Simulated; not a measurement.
# Si2Fe2La, a composed functional: a self-consistent calculation at fixed positions

Program: an electronic-structure code (development build), plane waves with its own PAW datasets. The cell is a known structure type with other elements put in, at an estimated volume. It was generated, and needn't be a real material.

## Input

Lengths are in Å, energies in eV and positions fractional. Keys for the starting density, mixing and convergence are left out.

```yaml
crystal:
  lattice:
    - [0.0, 4.110992, 0.0]
    - [4.110992, 0.0, 0.0]
    - [2.055496, 2.055496, -4.816497]
  atoms:
    - { symbol: Si, position: [0.366, 0.366, 0.268] }
    - { symbol: Si, position: [0.634, 0.634, 0.732] }
    - { symbol: Fe, position: [0.75, 0.25, 0.5] }
    - { symbol: Fe, position: [0.25, 0.75, 0.5] }
    - { symbol: La, position: [0.0, 0.0, 0.0] }
kpoints:
  mp_grid: { grid: [5, 5, 4], shift: [0.5, 0.5, 0.0] }
magnetization:
  spin_polarized: false
scf:
  occupations: { method: fermi_dirac }
  lower_state_search: "off"
hamiltonian:
  pseudopotentials: { kind: paw }
  xc: { exchange: r2scan, correlation: pbesol }
basis:
  ecutwfc: 500
```

## Result

- Free energy: -16539.0456 eV per cell, -3307.8091 eV per atom (its zero depends on the PAW datasets)
- Energy extrapolated to zero smearing: -16538.9855 eV per cell
- Valence electrons: 51
- k-points at the start of the run: 33
- Spin: not polarised

Electrons near each atom are the smooth valence density's integral over a sphere (radii in Å: Si 1.40, Fe 1.40, La 1.40). The spheres may overlap, only waves up to 11 Å⁻¹ are summed, and the values aren't ionic charges.

| Atom | Electrons |
|---|---|
| Si 1 | 3.79 |
| Si 2 | 3.79 |
| Fe 3 | 16.04 |
| Fe 4 | 16.04 |
| La 5 | 8.28 |

Long-wave Fourier components of the smooth valence density, as its integral over the cell times exp(-iG·r), in electrons:

| h k l | d, Å | Re | Im |
|---|---|---|---|
| 0 0 1 | 4.816 | -21.4 | 0.00 |
| 0 1 0 | 3.781 | 3.16 | 0.00 |
| 0 1 1 | 3.781 | 3.16 | 0.00 |
| 1 0 0 | 3.781 | 3.16 | 0.00 |
| 1 0 1 | 3.781 | 3.16 | 0.00 |
| 1 1 1 | 2.907 | -16.8 | 0.00 |
| 1 -1 0 | 2.907 | -16.8 | 0.00 |
| 0 1 2 | 2.531 | 3.82 | 0.00 |
| 0 1 -1 | 2.531 | 3.82 | 0.00 |
| 1 0 2 | 2.531 | 3.82 | 0.00 |
| 1 0 -1 | 2.531 | 3.82 | 0.00 |
| 1 1 0 | 2.489 | 22.9 | 0.00 |
| 1 1 2 | 2.489 | 22.9 | 0.00 |
| 1 -1 1 | 2.489 | 22.9 | 0.00 |

This state isn't known to be the ground state.
